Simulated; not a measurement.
# Sb2Be2Hf2, r2SCAN: a self-consistent calculation at fixed positions

Program: an electronic-structure code (development build), plane waves with its own PAW datasets. The cell is a known structure type with other elements put in, then strained and with its atoms displaced. It was generated, and needn't be a real material.

## Input

Lengths are in Å, energies in eV and positions fractional. Keys for the starting density, mixing and convergence are left out.

```yaml
crystal:
  lattice:
    - [4.321939, -0.002335, -0.041668]
    - [-2.162991, 3.666306, -0.031341]
    - [-0.093712, -0.135496, 9.487966]
  atoms:
    - { symbol: Sb, position: [0.364394, 0.656543, 0.251054] }
    - { symbol: Sb, position: [0.694556, 0.275409, 0.753332] }
    - { symbol: Be, position: [0.263598, 0.63243, 0.750098] }
    - { symbol: Be, position: [0.669285, 0.309433, 0.257498] }
    - { symbol: Hf, position: [0.04234, 0.043568, 0.042843] }
    - { symbol: Hf, position: [0.973503, 0.989216, 0.455031] }
kpoints:
  mp_grid: { grid: [5, 5, 2], shift: [0.5, 0.0, 0.0] }
magnetization:
  spin_polarized: false
scf:
  occupations: { method: fermi_dirac }
  lower_state_search: "off"
hamiltonian:
  pseudopotentials: { kind: paw }
  xc: r2scan
basis:
  ecutwfc: 500
```

## Result

- Free energy: -44647.2288 eV per cell, -7441.2048 eV per atom (its zero depends on the PAW datasets)
- Energy extrapolated to zero smearing: -44647.1691 eV per cell
- Valence electrons: 86
- k-points at the start of the run: 26
- Spin: not polarised

Electrons near each atom are the smooth valence density's integral over a sphere (radii in Å: Sb 1.40, Be 1.31, Hf 1.40). The spheres may overlap, only waves up to 11 Å⁻¹ are summed, and the values aren't ionic charges.

| Atom | Electrons |
|---|---|
| Sb 1 | 13.29 |
| Sb 2 | 13.22 |
| Be 3 | 1.81 |
| Be 4 | 1.84 |
| Hf 5 | 23.58 |
| Hf 6 | 23.60 |

Long-wave Fourier components of the smooth valence density, as its integral over the cell times exp(-iG·r), in electrons:

| h k l | d, Å | Re | Im |
|---|---|---|---|
| 0 0 1 | 9.484 | 0.21 | -13.5 |
| 0 0 2 | 4.742 | 10.6 | 1.27 |
| 1 -1 0 | 3.725 | 25.8 | 7.01 |
| 1 0 0 | 3.720 | 27.1 | 0.07 |
| 0 1 0 | 3.664 | 29.6 | -5.84 |
| 1 0 -1 | 3.500 | 15.5 | -1.01 |
| 1 -1 -1 | 3.470 | -13.8 | 14.6 |
| 1 -1 1 | 3.464 | 13.8 | -18.2 |
| 0 1 -1 | 3.451 | -16.3 | 0.06 |
| 1 0 1 | 3.427 | -16.0 | -14.1 |
| 0 1 1 | 3.385 | 15.0 | -12.7 |
| 0 0 3 | 3.161 | 0.23 | -26.5 |
| 1 0 -2 | 2.972 | 41.7 | -3.43 |
| 0 1 -2 | 2.940 | 37.7 | -2.11 |

This state isn't known to be the ground state.
